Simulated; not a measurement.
# DyBrBi2O4Hg4S4, r2SCAN: a self-consistent calculation at fixed positions

Program: an electronic-structure code (development build), plane waves with its own PAW datasets. The cell is a stack of two films. It was generated, and needn't be a real material.

## Input

Lengths are in Å, energies in eV and positions fractional. Keys for the starting density, mixing and convergence are left out.

```yaml
crystal:
  lattice:
    - [7.978735, 0.197654, 0.069089]
    - [-0.09996, -4.099514, 0.02541]
    - [0.09674, -0.070354, 10.980251]
  atoms:
    - { symbol: Dy, position: [0.600015, 0.17801, 0.096205] }
    - { symbol: Br, position: [0.131802, 0.183824, 0.110154] }
    - { symbol: Bi, position: [0.367418, 0.733642, 0.297505] }
    - { symbol: Bi, position: [0.859951, 0.658392, 0.294482] }
    - { symbol: O, position: [0.457714, 0.190606, 0.315051] }
    - { symbol: O, position: [0.465729, 0.669011, 0.093949] }
    - { symbol: O, position: [0.781153, 0.174864, 0.292048] }
    - { symbol: O, position: [0.788429, 0.748681, 0.088285] }
    - { symbol: Hg, position: [0.084337, 0.326796, 0.488326] }
    - { symbol: Hg, position: [0.081933, 0.810448, 0.828534] }
    - { symbol: Hg, position: [0.588451, 0.712787, 0.586556] }
    - { symbol: Hg, position: [0.564201, 0.244248, 0.870723] }
    - { symbol: S, position: [0.452126, 0.301656, 0.485241] }
    - { symbol: S, position: [0.442959, 0.730631, 0.785948] }
    - { symbol: S, position: [0.962339, 0.728531, 0.598856] }
    - { symbol: S, position: [0.959959, 0.288793, 0.883254] }
kpoints:
  mp_grid: { grid: [3, 5, 2], shift: [0.0, 0.0, 0.5] }
magnetization:
  spin_polarized: false
scf:
  occupations: { method: fermi_dirac }
  lower_state_search: standard
hamiltonian:
  pseudopotentials: { kind: paw }
  xc: r2scan
basis:
  ecutwfc: 500
```

## Result

- Free energy: -99431.7568 eV per cell, -6214.4848 eV per atom (its zero depends on the PAW datasets)
- Energy extrapolated to zero smearing: -99431.5624 eV per cell
- Valence electrons: 185
- k-points at the start of the run: 15
- Spin: not polarised

Electrons near each atom are the smooth valence density's integral over a sphere (radii in Å: Dy 1.40, Br 1.40, Bi 1.40, O 0.95, Hg 1.40, S 1.32). The spheres may overlap, only waves up to 11 Å⁻¹ are summed, and the values aren't ionic charges.

| Atom | Electrons |
|---|---|
| Dy 1 | 17.87 |
| Br 2 | 5.99 |
| Bi 3 | 12.83 |
| Bi 4 | 12.73 |
| O 5 | 5.74 |
| O 6 | 5.58 |
| O 7 | 5.68 |
| O 8 | 5.50 |
| Hg 9 | 18.61 |
| Hg 10 | 18.67 |
| Hg 11 | 18.67 |
| Hg 12 | 18.72 |
| S 13 | 5.45 |
| S 14 | 5.34 |
| S 15 | 5.28 |
| S 16 | 5.33 |

Long-wave Fourier components of the smooth valence density, as its integral over the cell times exp(-iG·r), in electrons:

| h k l | d, Å | Re | Im |
|---|---|---|---|
| 0 0 1 | 10.978 | 0.92 | -8.17 |
| 1 0 0 | 7.971 | -20.0 | 12.9 |
| 1 0 1 | 6.506 | -5.97 | 17.8 |
| 1 0 -1 | 6.396 | -19.9 | 3.68 |
| 0 0 2 | 5.489 | 0.12 | 10.2 |
| 1 0 2 | 4.559 | 16.1 | 18.5 |
| 1 0 -2 | 4.483 | -17.6 | -16.5 |
| 0 1 0 | 4.096 | -4.17 | 2.01 |
| 2 0 0 | 3.985 | 45.8 | -31.7 |
| 0 1 1 | 3.854 | 8.71 | -10.3 |
| 0 1 -1 | 3.821 | 27.9 | -13.3 |
| 2 0 1 | 3.768 | 33.6 | 15.4 |
| 2 0 -1 | 3.725 | -35.4 | -31.8 |
| 1 -1 0 | 3.718 | -7.79 | -8.12 |

This state isn't known to be the ground state.
